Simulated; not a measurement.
# Co7I14, r2SCAN: a self-consistent calculation at fixed positions

Program: an electronic-structure code (development build), plane waves with its own PAW datasets. The cell is a slab in vacuum. It was generated, and needn't be a real material.

## Input

Lengths are in Å, energies in eV and positions fractional. Keys for the starting density, mixing and convergence are left out.

```yaml
crystal:
  lattice:
    - [7.949299, 0.0, 0.0]
    - [1.108873, 3.85516, 0.0]
    - [0.0, 0.0, 30.327582]
  atoms:
    - { symbol: Co, position: [0.033882, 0.992391, 0.020185] }
    - { symbol: Co, position: [0.2374, 0.513652, 0.122901] }
    - { symbol: Co, position: [0.413552, 0.009214, 0.228847] }
    - { symbol: Co, position: [0.657507, 0.334614, 0.314189] }
    - { symbol: Co, position: [0.851326, 0.836337, 0.411346] }
    - { symbol: Co, position: [0.046476, 0.224008, 0.51646] }
    - { symbol: Co, position: [0.255147, 0.576776, 0.606278] }
    - { symbol: I, position: [0.900207, 0.701364, 0.071776] }
    - { symbol: I, position: [0.132824, 0.027139, 0.176475] }
    - { symbol: I, position: [0.349987, 0.483287, 0.277369] }
    - { symbol: I, position: [0.478617, 0.965928, 0.367123] }
    - { symbol: I, position: [0.675816, 0.433643, 0.474228] }
    - { symbol: I, position: [0.93527, 0.750311, 0.561466] }
    - { symbol: I, position: [0.058212, 0.27766, 0.672409] }
    - { symbol: I, position: [0.389762, 0.917298, 0.060802] }
    - { symbol: I, position: [0.600207, 0.329711, 0.159103] }
    - { symbol: I, position: [0.778968, 0.85938, 0.25769] }
    - { symbol: I, position: [0.981497, 0.199733, 0.353928] }
    - { symbol: I, position: [0.160544, 0.682067, 0.45198] }
    - { symbol: I, position: [0.41129, 0.032417, 0.561626] }
    - { symbol: I, position: [0.606502, 0.439845, 0.647891] }
kpoints:
  mp_grid: { grid: [3, 5, 1], shift: [0.0, 0.5, 0.0] }
magnetization:
  spin_polarized: false
scf:
  occupations: { method: fermi_dirac }
  lower_state_search: "off"
hamiltonian:
  pseudopotentials: { kind: paw }
  xc: r2scan
basis:
  ecutwfc: 500
```

## Result

- Free energy: -141303.6819 eV per cell, -6728.7468 eV per atom (its zero depends on the PAW datasets)
- Energy extrapolated to zero smearing: -141303.1564 eV per cell
- Valence electrons: 357
- k-points at the start of the run: 8
- Spin: not polarised

Electrons near each atom are the smooth valence density's integral over a sphere (radii in Å: Co 1.39, I 1.40). The spheres may overlap, only waves up to 11 Å⁻¹ are summed, and the values aren't ionic charges.

| Atom | Electrons |
|---|---|
| Co 1 | 16.10 |
| Co 2 | 16.06 |
| Co 3 | 16.36 |
| Co 4 | 16.26 |
| Co 5 | 16.00 |
| Co 6 | 16.19 |
| Co 7 | 16.04 |
| I 8 | 15.08 |
| I 9 | 15.10 |
| I 10 | 15.19 |
| I 11 | 15.05 |
| I 12 | 15.03 |
| I 13 | 15.10 |
| I 14 | 14.98 |
| I 15 | 15.01 |
| I 16 | 15.04 |
| I 17 | 15.08 |
| I 18 | 15.07 |
| I 19 | 15.05 |
| I 20 | 15.04 |
| I 21 | 14.98 |

Long-wave Fourier components of the smooth valence density, as the integral over the cell of the density times exp(-iG·r), in electrons:

| h k l | d, Å | Re | Im |
|---|---|---|---|
| 0 0 1 | 30.328 | -79.9 | -112 |
| 0 0 2 | 15.164 | 22.8 | -69.3 |
| 0 0 3 | 10.109 | 16.5 | 3.84 |
| 1 0 0 | 7.640 | 15.5 | -19.9 |
| 0 0 4 | 7.582 | -17.1 | -29.4 |
| 1 0 1 | 7.408 | 0.59 | 5.83 |
| 1 0 -1 | 7.408 | -12.6 | -39.5 |
| 1 0 2 | 6.823 | 3.13 | -10.5 |
| 1 0 -2 | 6.823 | 98.2 | -5.93 |
| 1 0 3 | 6.095 | 9.33 | -15.9 |
| 1 0 -3 | 6.095 | -12.8 | 52.5 |
| 0 0 5 | 6.066 | -1.05 | -27.1 |
| 1 0 4 | 5.381 | 6.98 | 12.6 |
| 1 0 -4 | 5.381 | 14.5 | 2.80 |

This state isn't known to be the ground state. Spin polarisation was switched off, and a magnetic state may lie much lower.
